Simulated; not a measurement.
# Si4Nb4Ir4, PBE: a self-consistent calculation at fixed positions

Program: an electronic-structure code (development build), plane waves with its own PAW datasets. The cell is a slab in vacuum. It was generated, and needn't be a real material.

## Input

Lengths are in Å, energies in eV and positions fractional. Keys for the starting density, mixing and convergence are left out.

```yaml
crystal:
  lattice:
    - [3.83919, 0.0, 0.0]
    - [-0.32651, 7.500402, 0.0]
    - [0.0, 0.0, 16.973697]
  atoms:
    - { symbol: Si, position: [0.235764, 0.376795, 0.246576] }
    - { symbol: Si, position: [0.685445, 0.862013, 0.257544] }
    - { symbol: Si, position: [0.211588, 0.104064, 0.059366] }
    - { symbol: Si, position: [0.721807, 0.618955, 0.075991] }
    - { symbol: Nb, position: [0.230783, 0.686742, 0.350412] }
    - { symbol: Nb, position: [0.7367, 0.172874, 0.180983] }
    - { symbol: Nb, position: [0.203364, 0.834855, 0.151005] }
    - { symbol: Nb, position: [0.654449, 0.344896, 0.358885] }
    - { symbol: Ir, position: [0.251943, 0.442058, 0.102679] }
    - { symbol: Ir, position: [0.756671, 0.934566, 0.025151] }
    - { symbol: Ir, position: [0.154623, 0.042681, 0.305912] }
    - { symbol: Ir, position: [0.779098, 0.560458, 0.218056] }
kpoints:
  mp_grid: { grid: [5, 3, 1], shift: [0.5, 0.5, 0.0] }
magnetization:
  spin_polarized: false
scf:
  occupations: { method: fermi_dirac }
  lower_state_search: "off"
hamiltonian:
  pseudopotentials: { kind: paw }
  xc: pbe
basis:
  ecutwfc: 420
```

## Result

- Free energy: -68491.2647 eV per cell, -5707.6054 eV per atom (its zero depends on the PAW datasets)
- Energy extrapolated to zero smearing: -68491.0390 eV per cell
- Valence electrons: 136
- k-points at the start of the run: 8
- Spin: not polarised

Electrons near each atom are the smooth valence density's integral over a sphere (radii in Å: Si 1.40, Nb 1.40, Ir 1.40). The spheres may overlap, only waves up to 11 Å⁻¹ are summed, and the values aren't ionic charges.

| Atom | Electrons |
|---|---|
| Si 1 | 4.02 |
| Si 2 | 3.94 |
| Si 3 | 3.78 |
| Si 4 | 3.81 |
| Nb 5 | 11.04 |
| Nb 6 | 11.21 |
| Nb 7 | 11.33 |
| Nb 8 | 11.07 |
| Ir 9 | 16.09 |
| Ir 10 | 15.99 |
| Ir 11 | 15.92 |
| Ir 12 | 16.28 |

Long-wave Fourier components of the smooth valence density, as its integral over the cell times exp(-iG·r), in electrons:

| h k l | d, Å | Re | Im |
|---|---|---|---|
| 0 0 1 | 16.974 | 31.6 | -97.4 |
| 0 0 2 | 8.487 | -27.1 | -18.4 |
| 0 1 0 | 7.500 | 0.55 | 3.54 |
| 0 1 1 | 6.861 | 6.63 | 11.1 |
| 0 1 -1 | 6.861 | 6.75 | -0.41 |
| 0 0 3 | 5.658 | 13.2 | -9.09 |
| 0 1 2 | 5.620 | 11.1 | 8.58 |
| 0 1 -2 | 5.620 | 6.37 | -1.36 |
| 0 1 3 | 4.517 | 16.6 | 7.32 |
| 0 1 -3 | 4.517 | 17.4 | -3.25 |
| 0 0 4 | 4.243 | -10.3 | -16.9 |
| 1 0 0 | 3.836 | 7.09 | 0.59 |
| 0 2 0 | 3.750 | 19.1 | 4.65 |
| 1 0 1 | 3.741 | -1.18 | 0.65 |

This state isn't known to be the ground state.
